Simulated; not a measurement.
# Ru2Ni2Pr, PBE +U: a self-consistent calculation at fixed positions

Program: an electronic-structure code (development build), plane waves with its own PAW datasets. The cell is a known structure type with other elements put in, at an estimated volume. It was generated, and needn't be a real material.

## Input

Lengths are in Å, energies in eV and positions fractional. Keys for the starting density, mixing and convergence are left out.

```yaml
crystal:
  lattice:
    - [0.0, 3.95407908, 0.0]
    - [3.95407908, 0.0, 0.0]
    - [1.97703954, 1.97703954, -4.70249196]
  symmetry: { detect: false, time_reversal: true }
  atoms:
    - { symbol: Ru, position: [0.3708, 0.3708, 0.2584], spin: 2.0 }
    - { symbol: Ru, position: [0.6292, 0.6292, 0.7416], spin: 2.0 }
    - { symbol: Ni, position: [0.25, 0.75, 0.5], spin: 2.0 }
    - { symbol: Ni, position: [0.75, 0.25, 0.5], spin: 2.0 }
    - { symbol: Pr, position: [0.0, 0.0, 0.0], spin: 2.0 }
kpoints:
  mp_grid: { grid: [5, 5, 4], shift: [0.0, 0.0, 0.0] }
magnetization:
  spin_polarized: true
  magnetic_field: 11.03
scf:
  occupations: { method: fermi_dirac }
  lower_state_search: standard
hamiltonian:
  pseudopotentials: { kind: paw }
  xc: pbe
  hubbard:
    projectors: all-electron-ortho-atomic
    sites:
      - { species: Ni, l: d, u_eff: 4.48 }
      - { species: Pr, l: f, u_eff: 2.29 }
      - { species: Ru, l: d, u_eff: 3.8 }
basis:
  ecutwfc: 420
```

## Result

- Free energy: -30357.9300 eV per cell, -6071.5860 eV per atom (its zero depends on the PAW datasets)
- Energy extrapolated to zero smearing: -30357.8779 eV per cell
- Valence electrons: 81
- k-points at the start of the run: 51
- Spin: collinear
- Total spin moment of the cell: about 1.9 μB

Electrons near each atom are the smooth valence density's integral over a sphere (radii in Å: Ru 1.40, Ni 1.38, Pr 1.40). The spheres may overlap, only waves up to 11 Å⁻¹ are summed, and the values aren't ionic charges. The spin moments are the program's own, from other spheres that don't overlap.

| Atom | Electrons | Spin moment, μB |
|---|---|---|
| Ru 1 | 15.70 | 1.07 |
| Ru 2 | 15.70 | 1.07 |
| Ni 3 | 18.44 | 0.92 |
| Ni 4 | 18.44 | 0.92 |
| Pr 5 | 10.54 | -2.07 |

Long-wave Fourier components of the smooth valence density, as its integral over the cell times exp(-iG·r), in electrons:

| h k l | d, Å | Re | Im |
|---|---|---|---|
| 0 0 1 | 4.702 | -24.3 | 0.00 |
| 0 1 0 | 3.645 | -8.45 | 0.00 |
| 0 1 1 | 3.645 | -8.45 | 0.00 |
| 1 0 0 | 3.645 | -8.45 | 0.00 |
| 1 0 1 | 3.645 | -8.45 | 0.00 |
| 1 1 1 | 2.796 | -3.16 | 0.00 |
| 1 -1 0 | 2.796 | -3.17 | 0.00 |
| 0 1 2 | 2.457 | 15.9 | 0.00 |
| 0 1 -1 | 2.457 | 15.9 | 0.00 |
| 1 0 2 | 2.457 | 15.9 | 0.00 |
| 1 0 -1 | 2.457 | 15.9 | 0.00 |
| 1 1 0 | 2.403 | 27.0 | 0.00 |
| 1 1 2 | 2.403 | 27.1 | 0.00 |
| 1 -1 1 | 2.403 | 27.0 | 0.00 |

This state isn't known to be the ground state. An open f shell has many self-consistent states, and a run often ends in a higher one.
